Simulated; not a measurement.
# Be2Se2, PBE: a self-consistent calculation at fixed positions

Program: an electronic-structure code (development build), plane waves with its own PAW datasets. The cell is strained, with displaced atoms. It was generated, and needn't be a real material.

## Input

Lengths are in Å, energies in eV and positions fractional. Keys for the starting density, mixing and convergence are left out.

```yaml
crystal:
  lattice:
    - [-2.504545, 0.021599, 2.509101]
    - [2.543352, 0.030848, 2.547908]
    - [0.00925, 5.054511, 0.052447]
  atoms:
    - { symbol: Be, position: [0.981736, 0.938813, 0.006265] }
    - { symbol: Be, position: [0.480708, 0.474487, 0.438266] }
    - { symbol: Se, position: [0.083475, 0.580037, 0.254058] }
    - { symbol: Se, position: [0.488299, 0.998799, 0.779992] }
kpoints:
  mp_grid: { grid: [5, 5, 4], shift: [0.0, 0.5, 0.0] }
magnetization:
  spin_polarized: false
scf:
  occupations: { method: fermi_dirac, width: 0.0201 }
  lower_state_search: "off"
hamiltonian:
  pseudopotentials: { kind: paw }
  xc: pbe
basis:
  ecutwfc: 420
```

## Result

- Free energy: -11123.7517 eV per cell, -2780.9379 eV per atom (its zero depends on the PAW datasets)
- Energy extrapolated to zero smearing: -11123.7517 eV per cell
- Valence electrons: 36
- k-points at the start of the run: 51
- Spin: not polarised

Electrons near each atom are the smooth valence density's integral over a sphere (radii in Å: Be 1.31, Se 1.40). The spheres may overlap, only waves up to 11 Å⁻¹ are summed, and the values aren't ionic charges.

| Atom | Electrons |
|---|---|
| Be 1 | 2.86 |
| Be 2 | 2.74 |
| Se 3 | 15.64 |
| Se 4 | 15.25 |

Long-wave Fourier components of the smooth valence density, as its integral over the cell times exp(-iG·r), in electrons:

| h k l | d, Å | Re | Im |
|---|---|---|---|
| 0 0 1 | 5.054 | 2.35 | -0.70 |
| 0 1 0 | 3.600 | 1.43 | 6.17 |
| 1 0 0 | 3.545 | -1.53 | -6.96 |
| 0 1 1 | 2.956 | 8.42 | 20.5 |
| 1 0 1 | 2.919 | -5.95 | -19.6 |
| 0 1 -1 | 2.908 | -1.89 | -20.0 |
| 1 0 -1 | 2.886 | 3.37 | 19.6 |
| 1 1 0 | 2.528 | -14.0 | 7.82 |
| 0 0 2 | 2.527 | -18.1 | 4.28 |
| 1 -1 0 | 2.524 | -18.6 | -0.52 |
| 1 1 1 | 2.280 | 6.85 | -4.42 |
| 1 -1 -1 | 2.261 | -2.15 | -0.40 |
| 1 -1 1 | 2.255 | -0.61 | -0.18 |
| 1 1 -1 | 2.242 | -9.74 | 3.83 |

This state isn't known to be the ground state.
